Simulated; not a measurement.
# Ag, PBE: a self-consistent calculation at fixed positions

Program: an electronic-structure code (development build), plane waves with its own PAW datasets. The system is an isolated atom, molecule or cluster in a periodic box.

## Input

Lengths are in Å, energies in eV and positions fractional. Keys for the starting density, mixing and convergence are left out.

```yaml
crystal:
  lattice:
    - [6.526851, 0.0, 0.0]
    - [0.0, 6.190484, 0.0]
    - [0.0, 0.0, 8.464011]
  atoms:
    - { symbol: Ag, position: [0.171007, 0.336265, 0.469858] }
kpoints:
  mp_grid: { grid: [1, 1, 1], shift: [0.0, 0.0, 0.0] }
magnetization:
  spin_polarized: false
scf:
  occupations: { method: fermi_dirac }
  lower_state_search: "off"
hamiltonian:
  pseudopotentials: { kind: paw }
  xc: pbe
basis:
  ecutwfc: 420
```

## Result

- Free energy: -7588.1480 eV per cell, -7588.1480 eV per atom (its zero depends on the PAW datasets)
- Energy extrapolated to zero smearing: -7588.0787 eV per cell
- Valence electrons: 19
- k-points at the start of the run: 1
- Spin: not polarised

Electrons near each atom are the smooth valence density's integral over a sphere (radii in Å: Ag 1.40). The spheres may overlap, only waves up to 11 Å⁻¹ are summed, and the values aren't ionic charges.

| Atom | Electrons |
|---|---|
| Ag 1 | 17.77 |

Long-wave Fourier components of the smooth valence density, as its integral over the cell times exp(-iG·r), in electrons:

| h k l | d, Å | Re | Im |
|---|---|---|---|
| 0 0 1 | 8.464 | -17.6 | -3.37 |
| 1 0 0 | 6.527 | 8.19 | -15.1 |
| 0 1 0 | 6.191 | -8.78 | -14.6 |
| 1 0 1 | 5.169 | -10.3 | 12.6 |
| 1 0 -1 | 5.169 | -4.93 | 15.5 |
| 0 1 1 | 4.997 | 5.57 | 15.1 |
| 0 1 -1 | 4.997 | 10.8 | 12.0 |
| 1 1 0 | 4.492 | -15.6 | 0.71 |
| 1 -1 0 | 4.492 | 7.91 | 13.4 |
| 0 0 2 | 4.232 | 14.2 | 5.65 |
| 1 1 1 | 3.967 | 14.7 | 2.12 |
| 1 1 -1 | 3.967 | 14.4 | -3.46 |
| 1 -1 1 | 3.967 | -4.99 | -14.0 |
| 1 -1 -1 | 3.967 | -9.81 | -11.1 |

This state isn't known to be the ground state.
